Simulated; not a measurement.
# F11Bi2Ag, r2SCAN: a self-consistent calculation at fixed positions

Program: an electronic-structure code (development build), plane waves with its own PAW datasets. The cell is a crystal's, with a point defect. It was generated, and needn't be a real material.

## Input

Lengths are in Å, energies in eV and positions fractional. Keys for the starting density, mixing and convergence are left out.

```yaml
crystal:
  lattice:
    - [5.400007, -0.170936, 0.149178]
    - [2.266978, 5.203771, 0.081593]
    - [0.344372, 2.411654, 8.865525]
  atoms:
    - { symbol: F, position: [0.292084, 0.289112, 0.201787] }
    - { symbol: F, position: [0.672559, 0.80484, 0.774498] }
    - { symbol: F, position: [0.125323, 0.803272, 0.270854] }
    - { symbol: F, position: [0.872059, 0.210702, 0.731352] }
    - { symbol: F, position: [0.69574, 0.749374, 0.118109] }
    - { symbol: F, position: [0.275874, 0.258922, 0.882887] }
    - { symbol: F, position: [0.731038, 0.269167, 0.381059] }
    - { symbol: F, position: [0.224437, 0.714632, 0.629997] }
    - { symbol: Bi, position: [0.73826, 0.963457, 0.234387] }
    - { symbol: Bi, position: [0.244563, 0.965169, 0.774477] }
    - { symbol: F, position: [0.708769, 0.727863, 0.435909] }
    - { symbol: F, position: [0.318895, 0.245312, 0.544688] }
    - { symbol: F, position: [0.762824, 0.246853, 0.043774] }
    - { symbol: Ag, position: [0.478303, 0.481127, 0.514405] }
kpoints:
  mp_grid: { grid: [4, 4, 2], shift: [0.5, 0.5, 0.0] }
magnetization:
  spin_polarized: false
scf:
  occupations: { method: fermi_dirac }
  lower_state_search: "off"
hamiltonian:
  pseudopotentials: { kind: paw }
  xc: r2scan
total_charge: 1
basis:
  ecutwfc: 500
```

## Result

- Free energy: -41324.7126 eV per cell, -2951.7652 eV per atom (its zero depends on the PAW datasets)
- Energy extrapolated to zero smearing: -41324.6082 eV per cell
- Valence electrons: 125
- k-points at the start of the run: 16
- Spin: not polarised

Electrons near each atom are the smooth valence density's integral over a sphere (radii in Å: F 0.96, Bi 1.40, Ag 1.40). The spheres may overlap, only waves up to 11 Å⁻¹ are summed, and the values aren't ionic charges.

| Atom | Electrons |
|---|---|
| F 1 | 6.48 |
| F 2 | 6.58 |
| F 3 | 6.70 |
| F 4 | 6.68 |
| F 5 | 6.71 |
| F 6 | 6.56 |
| F 7 | 6.60 |
| F 8 | 6.66 |
| Bi 9 | 12.96 |
| Bi 10 | 12.55 |
| F 11 | 6.70 |
| F 12 | 6.73 |
| F 13 | 6.59 |
| Ag 14 | 18.23 |

Long-wave Fourier components of the smooth valence density, as its integral over the cell times exp(-iG·r), in electrons:

| h k l | d, Å | Re | Im |
|---|---|---|---|
| 0 0 1 | 8.844 | -18.6 | -0.60 |
| 0 1 0 | 5.080 | 7.00 | -4.16 |
| 0 1 1 | 5.025 | 22.5 | -2.83 |
| 1 0 0 | 5.014 | -18.5 | 4.02 |
| 1 1 0 | 4.495 | 8.23 | 6.69 |
| 1 0 -1 | 4.457 | -8.10 | 5.91 |
| 0 0 2 | 4.422 | -12.3 | -5.24 |
| 1 1 1 | 4.361 | 3.92 | -1.74 |
| 1 0 1 | 4.273 | 37.1 | 5.96 |
| 0 1 -1 | 3.969 | 15.3 | -5.39 |
| 0 1 2 | 3.892 | -31.5 | -8.54 |
| 1 1 -1 | 3.727 | -38.9 | -9.87 |
| 1 1 2 | 3.509 | 15.9 | -1.75 |
| 1 0 -2 | 3.401 | -17.0 | 0.58 |

This state isn't known to be the ground state.
